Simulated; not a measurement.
# Au2Sm2, PBE: a self-consistent calculation at fixed positions

Program: an electronic-structure code (development build), plane waves with its own PAW datasets. The cell matches entry 1510300 of the Crystallography Open Database, at 1.020 times its volume per atom.

## Input

Lengths are in Å, energies in eV and positions fractional. Keys for the starting density, mixing and convergence are left out.

```yaml
crystal:
  lattice:
    - [3.64501225, 0.0, 0.0]
    - [0.0, 7.29002451, 0.0]
    - [0.0, 0.0, 3.64501225]
  atoms:
    - { symbol: Au, position: [0.0, 0.0, 0.0] }
    - { symbol: Au, position: [0.0, 0.5, 0.0] }
    - { symbol: Sm, position: [0.5, 0.25, 0.5], spin: 5.0 }
    - { symbol: Sm, position: [0.5, 0.75, 0.5], spin: 5.0 }
kpoints:
  mp_grid: { grid: [5, 3, 5], shift: [0.0, 0.0, 0.0] }
magnetization:
  spin_polarized: true
scf:
  occupations: { method: tetrahedron }
hamiltonian:
  pseudopotentials: { kind: paw }
  xc: pbe
basis:
  ecutwfc: 420
```

## Result

- Free energy: -42790.7376 eV per cell, -10697.6844 eV per atom (its zero depends on the PAW datasets)
- Valence electrons: 70
- k-points at the start of the run: 12
- Spin: collinear
- Total spin moment of the cell: about 12.0 μB

Electrons near each atom are the smooth valence density's integral over a sphere (radii in Å: Au 1.40, Sm 1.40). The spheres may overlap, only waves up to 11 Å⁻¹ are summed, and the values aren't ionic charges. The spin moments are the program's own, from other spheres that don't overlap.

| Atom | Electrons | Spin moment, μB |
|---|---|---|
| Au 1 | 17.88 | 0.05 |
| Au 2 | 17.88 | 0.05 |
| Sm 3 | 13.79 | 5.68 |
| Sm 4 | 13.79 | 5.68 |

Long-wave Fourier components of the smooth valence density, as its integral over the cell times exp(-iG·r), in electrons:

| h k l | d, Å | Re | Im |
|---|---|---|---|
| 0 2 0 | 3.645 | 6.67 | 0.00 |
| 0 0 1 | 3.645 | 6.66 | 0.00 |
| 1 0 0 | 3.645 | 6.66 | 0.00 |
| 0 2 1 | 2.577 | 35.0 | 0.00 |
| 0 2 -1 | 2.577 | 35.0 | 0.00 |
| 1 2 0 | 2.577 | 35.0 | 0.00 |
| 1 -2 0 | 2.577 | 35.0 | 0.00 |
| 1 0 1 | 2.577 | 35.0 | 0.00 |
| 1 0 -1 | 2.577 | 35.0 | 0.00 |
| 1 2 1 | 2.104 | 3.74 | 0.00 |
| 1 2 -1 | 2.104 | 3.74 | 0.00 |
| 1 -2 1 | 2.104 | 3.74 | 0.00 |
| 1 -2 -1 | 2.104 | 3.74 | 0.00 |
| 0 4 0 | 1.823 | 20.5 | 0.00 |

This state isn't known to be the ground state. An open f shell has many self-consistent states, and a run often ends in a higher one.
